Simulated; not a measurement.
# TbPt3, a composed functional: a self-consistent calculation at fixed positions

Program: an electronic-structure code (development build), plane waves with its own PAW datasets. The cell matches entry 2310231 of the Crystallography Open Database, at 1.001 times its volume per atom.

## Input

Lengths are in Å, energies in eV and positions fractional. Keys for the starting density, mixing and convergence are left out.

```yaml
crystal:
  lattice:
    - [4.08475865, 0.0, 0.0]
    - [0.0, 4.08475865, 0.0]
    - [0.0, 0.0, 4.08475865]
  atoms:
    - { symbol: Tb, position: [0.0, 0.0, 0.0], spin: 6.0 }
    - { symbol: Pt, position: [0.0, 0.5, 0.5], spin: 0.0 }
    - { symbol: Pt, position: [0.5, 0.0, 0.5], spin: 0.0 }
    - { symbol: Pt, position: [0.5, 0.5, 0.0], spin: 0.0 }
kpoints:
  mp_grid: { grid: [3, 3, 3], shift: [0, 0, 0] }
magnetization:
  spin_polarized: true
scf:
  occupations: { method: fermi_dirac }
hamiltonian:
  pseudopotentials: { kind: paw }
  xc: { exchange: pbe, correlation: pbe, exx: { coeff: 0.131 } }
basis:
  ecutwfc: 420
```

## Result

The hybrid ran on the mesh above. Its free energy and density were then corrected to a 5×5×5 mesh, by adding the change that a PBE run showed between the two meshes.

- Free energy: -47515.7378 eV per cell, -11878.9345 eV per atom (its zero depends on the PAW datasets)
- Valence electrons: 73
- Spin: collinear
- Total spin moment of the cell: about 6.3 μB

Electrons near each atom are the smooth valence density's integral over a sphere (radii in Å: Tb 1.40, Pt 1.40). The spheres may overlap, only waves up to 11 Å⁻¹ are summed, and the values aren't ionic charges. The spin moments are the program's own, from other spheres that don't overlap.

| Atom | Electrons | Spin moment, μB |
|---|---|---|
| Tb 1 | 16.99 | 6.05 |
| Pt 2 | 17.06 | 0.00 |
| Pt 3 | 17.05 | 0.00 |
| Pt 4 | 17.05 | 0.00 |

Long-wave Fourier components of the smooth valence density, as its integral over the cell times exp(-iG·r), in electrons:

| h k l | d, Å | Re | Im |
|---|---|---|---|
| 0 0 1 | 4.085 | 0.47 | 0.00 |
| 0 1 0 | 4.085 | 0.47 | 0.00 |
| 1 0 0 | 4.085 | 0.47 | 0.00 |
| 0 1 1 | 2.888 | 0.66 | 0.00 |
| 0 1 -1 | 2.888 | 0.66 | 0.00 |
| 1 0 1 | 2.888 | 0.67 | 0.00 |
| 1 0 -1 | 2.888 | 0.67 | 0.00 |
| 1 1 0 | 2.888 | 0.67 | 0.00 |
| 1 -1 0 | 2.888 | 0.67 | 0.00 |
| 1 1 1 | 2.358 | 33.9 | 0.00 |
| 1 1 -1 | 2.358 | 33.9 | 0.00 |
| 1 -1 1 | 2.358 | 33.9 | 0.00 |
| 1 -1 -1 | 2.358 | 33.9 | 0.00 |
| 0 0 2 | 2.042 | 27.5 | 0.00 |

This state isn't known to be the ground state. An open f shell has many self-consistent states, and a run often ends in a higher one.
